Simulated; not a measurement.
# Mn2Br6Rb2, r2SCAN: a self-consistent calculation at fixed positions

Program: an electronic-structure code (development build), plane waves with its own PAW datasets. The cell is strained, with displaced atoms. It was generated, and needn't be a real material.

## Input

Lengths are in Å, energies in eV and positions fractional. Keys for the starting density, mixing and convergence are left out.

```yaml
crystal:
  lattice:
    - [3.760573, 6.504323, 0.015329]
    - [-3.712424, 6.476524, -0.015955]
    - [0.026277, -0.000304, 6.276606]
  atoms:
    - { symbol: Mn, position: [0.994874, 0.02678, 0.983286] }
    - { symbol: Mn, position: [0.99921, 0.004964, 0.514162] }
    - { symbol: Br, position: [0.147406, 0.205636, 0.256821] }
    - { symbol: Br, position: [0.812237, 0.392093, 0.795693] }
    - { symbol: Br, position: [0.698762, 0.14253, 0.254617] }
    - { symbol: Br, position: [0.852177, 0.832079, 0.736425] }
    - { symbol: Br, position: [0.198192, 0.674591, 0.214715] }
    - { symbol: Br, position: [0.345605, 0.766335, 0.748264] }
    - { symbol: Rb, position: [0.324627, 0.301469, 0.753046] }
    - { symbol: Rb, position: [0.671305, 0.655074, 0.26112] }
  symmetry: { detect: false, time_reversal: true }
kpoints:
  mp_grid: { grid: [3, 3, 3], shift: [0.0, 0.5, 0.0] }
magnetization:
  spin_polarized: true
scf:
  occupations: { method: fermi_dirac }
  lower_state_search: "off"
hamiltonian:
  pseudopotentials: { kind: paw }
  xc: r2scan
basis:
  ecutwfc: 500
```

## Result

- Free energy: -31135.8967 eV per cell, -3113.5897 eV per atom (its zero depends on the PAW datasets)
- Energy extrapolated to zero smearing: -31135.8967 eV per cell
- Valence electrons: 90
- k-points at the start of the run: 14
- Spin: collinear
- Total spin moment of the cell: about 0.0 μB

Electrons near each atom are the smooth valence density's integral over a sphere (radii in Å: Mn 1.40, Br 1.40, Rb 1.40). The spheres may overlap, only waves up to 11 Å⁻¹ are summed, and the values aren't ionic charges. The spin moments are the program's own, from other spheres that don't overlap.

| Atom | Electrons | Spin moment, μB |
|---|---|---|
| Mn 1 | 13.86 | -4.40 |
| Mn 2 | 13.83 | 4.37 |
| Br 3 | 6.13 | -0.01 |
| Br 4 | 6.12 | -0.01 |
| Br 5 | 6.19 | 0.00 |
| Br 6 | 6.17 | 0.01 |
| Br 7 | 6.13 | 0.00 |
| Br 8 | 6.13 | 0.00 |
| Rb 9 | 7.44 | 0.00 |
| Rb 10 | 7.44 | 0.00 |

Long-wave Fourier components of the smooth valence density, as its integral over the cell times exp(-iG·r), in electrons:

| h k l | d, Å | Re | Im |
|---|---|---|---|
| 1 0 0 | 6.497 | 26.3 | 0.95 |
| 1 1 0 | 6.490 | 26.0 | -3.06 |
| 0 1 0 | 6.455 | 21.9 | -1.23 |
| 0 0 1 | 6.276 | 1.56 | 2.43 |
| 1 0 1 | 4.530 | 3.53 | 1.41 |
| 0 1 -1 | 4.517 | -2.68 | -3.14 |
| 1 1 -1 | 4.512 | 4.06 | -2.71 |
| 1 1 1 | 4.511 | -1.45 | -0.74 |
| 1 0 -1 | 4.498 | -2.08 | -1.68 |
| 0 1 1 | 4.484 | -1.10 | -1.19 |
| 2 1 0 | 3.757 | 25.1 | -0.99 |
| 1 -1 0 | 3.736 | 25.9 | 4.35 |
| 1 2 0 | 3.732 | 24.2 | 7.35 |
| 2 0 0 | 3.248 | 5.55 | 2.16 |

This state isn't known to be the ground state.
